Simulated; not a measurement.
# HoGe, PBEsol: a self-consistent calculation at fixed positions

Program: an electronic-structure code (development build), plane waves with its own PAW datasets. The cell is a known structure type with other elements put in, then strained and with its atoms displaced. It was generated, and needn't be a real material.

## Input

Lengths are in Å, energies in eV and positions fractional. Keys for the starting density, mixing and convergence are left out.

```yaml
crystal:
  lattice:
    - [0.040288, 2.709545, 2.710897]
    - [2.793321, -0.001441, 2.752627]
    - [2.761645, 2.719598, 0.030235]
  atoms:
    - { symbol: Ho, position: [0.995486, 0.001672, 0.944176] }
    - { symbol: Ge, position: [0.499158, 0.502286, 0.532716] }
kpoints:
  mp_grid: { grid: [6, 6, 6], shift: [0.5, 0.0, 0.5] }
magnetization:
  spin_polarized: false
scf:
  occupations: { method: gaussian, width: 0.2597 }
  lower_state_search: "off"
hamiltonian:
  pseudopotentials: { kind: paw }
  xc: pbesol
basis:
  ecutwfc: 420
```

## Result

- Free energy: -15459.6157 eV per cell, -7729.8079 eV per atom (its zero depends on the PAW datasets)
- Energy extrapolated to zero smearing: -15459.3071 eV per cell
- Valence electrons: 35
- k-points at the start of the run: 108
- Spin: not polarised

Electrons near each atom are the smooth valence density's integral over a sphere (radii in Å: Ho 1.40, Ge 1.40). The spheres may overlap, only waves up to 11 Å⁻¹ are summed, and the values aren't ionic charges.

| Atom | Electrons |
|---|---|
| Ho 1 | 19.26 |
| Ge 2 | 13.28 |

Long-wave Fourier components of the smooth valence density, as its integral over the cell times exp(-iG·r), in electrons:

| h k l | d, Å | Re | Im |
|---|---|---|---|
| 0 1 0 | 3.180 | 4.08 | -0.01 |
| 1 1 1 | 3.178 | 3.35 | 7.26 |
| 0 0 1 | 3.132 | 3.37 | 6.88 |
| 1 0 0 | 3.116 | 3.99 | 0.35 |
| 0 1 1 | 2.757 | 21.0 | 2.19 |
| 1 1 0 | 2.716 | 21.7 | 0.14 |
| 1 0 1 | 2.715 | 20.6 | 2.79 |
| 1 2 1 | 1.961 | 15.5 | 1.59 |
| 1 1 2 | 1.938 | 13.2 | 3.06 |
| 1 -1 0 | 1.931 | 16.0 | 0.48 |
| 0 1 -1 | 1.924 | 15.2 | -1.83 |
| 2 1 1 | 1.916 | 15.0 | 1.98 |
| 1 0 -1 | 1.910 | 15.2 | -1.34 |
| 1 2 2 | 1.671 | -0.10 | 7.38 |

This state isn't known to be the ground state.
